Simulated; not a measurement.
# Lu2Fe4, a composed functional: a self-consistent calculation at fixed positions

Program: an electronic-structure code (development build), plane waves with its own PAW datasets. The cell is a known structure type with other elements put in, then strained and with its atoms displaced. It was generated, and needn't be a real material.

## Input

Lengths are in Å, energies in eV and positions fractional. Keys for the starting density, mixing and convergence are left out.

```yaml
crystal:
  lattice:
    - [0.02421, 3.716583, 3.718562]
    - [3.663625, 0.040783, 3.701988]
    - [3.692407, 3.728791, 0.012002]
  atoms:
    - { symbol: Lu, position: [0.952182, 0.010052, 0.019341] }
    - { symbol: Lu, position: [0.283898, 0.226542, 0.268133] }
    - { symbol: Fe, position: [0.57594, 0.675261, 0.649808] }
    - { symbol: Fe, position: [0.153526, 0.613221, 0.587151] }
    - { symbol: Fe, position: [0.597496, 0.586934, 0.15342] }
    - { symbol: Fe, position: [0.624403, 0.155433, 0.59202] }
kpoints:
  mp_grid: { grid: [3, 3, 3], shift: [0, 0, 0] }
magnetization:
  spin_polarized: false
scf:
  occupations: { method: fermi_dirac, width: 0.019 }
hamiltonian:
  pseudopotentials: { kind: paw }
  xc: { exchange: pbesol, correlation: pbesol, exx: { coeff: 0.087 } }
basis:
  ecutwfc: 420
```

## Result

The hybrid ran on the mesh above. Its free energy and density were then corrected to a 4×4×4 mesh, by adding the change that a PBEsol run showed between the two meshes.

- Free energy: -47046.5534 eV per cell, -7841.0922 eV per atom (its zero depends on the PAW datasets)
- Valence electrons: 114
- k-points at the start of the run: 14
- Spin: not polarised

Electrons near each atom are the smooth valence density's integral over a sphere (radii in Å: Lu 1.40, Fe 1.40). The spheres may overlap, only waves up to 11 Å⁻¹ are summed, and the values aren't ionic charges.

| Atom | Electrons |
|---|---|
| Lu 1 | 22.96 |
| Lu 2 | 23.02 |
| Fe 3 | 15.69 |
| Fe 4 | 15.71 |
| Fe 5 | 15.85 |
| Fe 6 | 15.79 |

Long-wave Fourier components of the smooth valence density, as the integral over the cell of the density times exp(-iG·r), in electrons:

| h k l | d, Å | Re | Im |
|---|---|---|---|
| 1 1 1 | 4.291 | 10.3 | -1.67 |
| 0 0 1 | 4.273 | -5.17 | -8.49 |
| 1 0 0 | 4.254 | -9.76 | -1.52 |
| 0 1 0 | 4.228 | 3.01 | -4.75 |
| 1 1 0 | 3.704 | 8.26 | 6.53 |
| 1 0 1 | 3.702 | 4.67 | 9.98 |
| 0 1 1 | 3.666 | -3.20 | -2.20 |
| 2 1 1 | 2.629 | 28.2 | 3.79 |
| 1 1 2 | 2.624 | 30.3 | 4.26 |
| 0 1 -1 | 2.608 | 32.2 | 1.38 |
| 1 0 -1 | 2.607 | 30.1 | 8.07 |
| 1 2 1 | 2.604 | 31.2 | 13.9 |
| 1 -1 0 | 2.586 | 27.7 | 6.01 |
| 2 1 2 | 2.244 | 20.8 | -20.1 |

This state isn't known to be the ground state. Spin polarisation was switched off, and a magnetic state may lie much lower.
